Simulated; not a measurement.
# Si4Nb4Ru4, a composed functional: a self-consistent calculation at fixed positions

Program: an electronic-structure code (development build), plane waves with its own PAW datasets. The cell is a known structure type with other elements put in, at an estimated volume. It was generated, and needn't be a real material.

## Input

Lengths are in Å, energies in eV and positions fractional. Keys for the starting density, mixing and convergence are left out.

```yaml
crystal:
  lattice:
    - [6.391994, 0.0, 0.0]
    - [0.0, 3.782547, 0.0]
    - [0.0, 0.0, 7.253503]
  atoms:
    - { symbol: Si, position: [0.7296, 0.25, 0.3745] }
    - { symbol: Si, position: [0.7704, 0.75, 0.8745] }
    - { symbol: Si, position: [0.2296, 0.25, 0.1255] }
    - { symbol: Si, position: [0.2704, 0.75, 0.6255] }
    - { symbol: Nb, position: [0.976, 0.25, 0.6723] }
    - { symbol: Nb, position: [0.524, 0.75, 0.1723] }
    - { symbol: Nb, position: [0.476, 0.25, 0.8277] }
    - { symbol: Nb, position: [0.024, 0.75, 0.3277] }
    - { symbol: Ru, position: [0.35432, 0.25, 0.43691] }
    - { symbol: Ru, position: [0.14568, 0.75, 0.93691] }
    - { symbol: Ru, position: [0.85432, 0.25, 0.06309] }
    - { symbol: Ru, position: [0.64568, 0.75, 0.56309] }
kpoints:
  mp_grid: { grid: [3, 5, 3], shift: [0.0, 0.0, 0.5] }
magnetization:
  spin_polarized: false
scf:
  occupations: { method: fermi_dirac, width: 0.0589 }
  lower_state_search: "off"
hamiltonian:
  pseudopotentials: { kind: paw }
  xc: { exchange: rpbe, correlation: pbe }
basis:
  ecutwfc: 420
```

## Result

- Free energy: -44344.0150 eV per cell, -3695.3346 eV per atom (its zero depends on the PAW datasets)
- Energy extrapolated to zero smearing: -44343.9516 eV per cell
- Valence electrons: 132
- k-points at the start of the run: 12
- Spin: not polarised

Electrons near each atom are the smooth valence density's integral over a sphere (radii in Å: Si 1.40, Nb 1.40, Ru 1.40). The spheres may overlap, only waves up to 11 Å⁻¹ are summed, and the values aren't ionic charges.

| Atom | Electrons |
|---|---|
| Si 1 | 4.17 |
| Si 2 | 4.17 |
| Si 3 | 4.17 |
| Si 4 | 4.17 |
| Nb 5 | 11.35 |
| Nb 6 | 11.35 |
| Nb 7 | 11.35 |
| Nb 8 | 11.35 |
| Ru 9 | 15.56 |
| Ru 10 | 15.56 |
| Ru 11 | 15.56 |
| Ru 12 | 15.56 |

Long-wave Fourier components of the smooth valence density, as the integral over the cell of the density times exp(-iG·r), in electrons:

| h k l | d, Å | Re | Im |
|---|---|---|---|
| 1 0 1 | 4.796 | 11.9 | 0.00 |
| 1 0 -1 | 4.796 | 11.9 | 0.00 |
| 0 0 2 | 3.627 | 13.3 | 0.00 |
| 0 1 1 | 3.354 | 6.23 | 0.00 |
| 0 1 -1 | 3.354 | -6.23 | 0.00 |
| 2 0 0 | 3.196 | 12.0 | 0.00 |
| 1 0 2 | 3.154 | 21.5 | 0.00 |
| 1 0 -2 | 3.154 | -21.5 | 0.00 |
| 1 1 1 | 2.970 | 23.2 | 0.00 |
| 1 1 -1 | 2.970 | 23.2 | 0.00 |
| 1 -1 1 | 2.970 | -23.2 | 0.00 |
| 1 -1 -1 | 2.970 | -23.2 | 0.00 |
| 2 0 1 | 2.925 | 6.48 | 0.00 |
| 2 0 -1 | 2.925 | -6.48 | 0.00 |

This state isn't known to be the ground state.
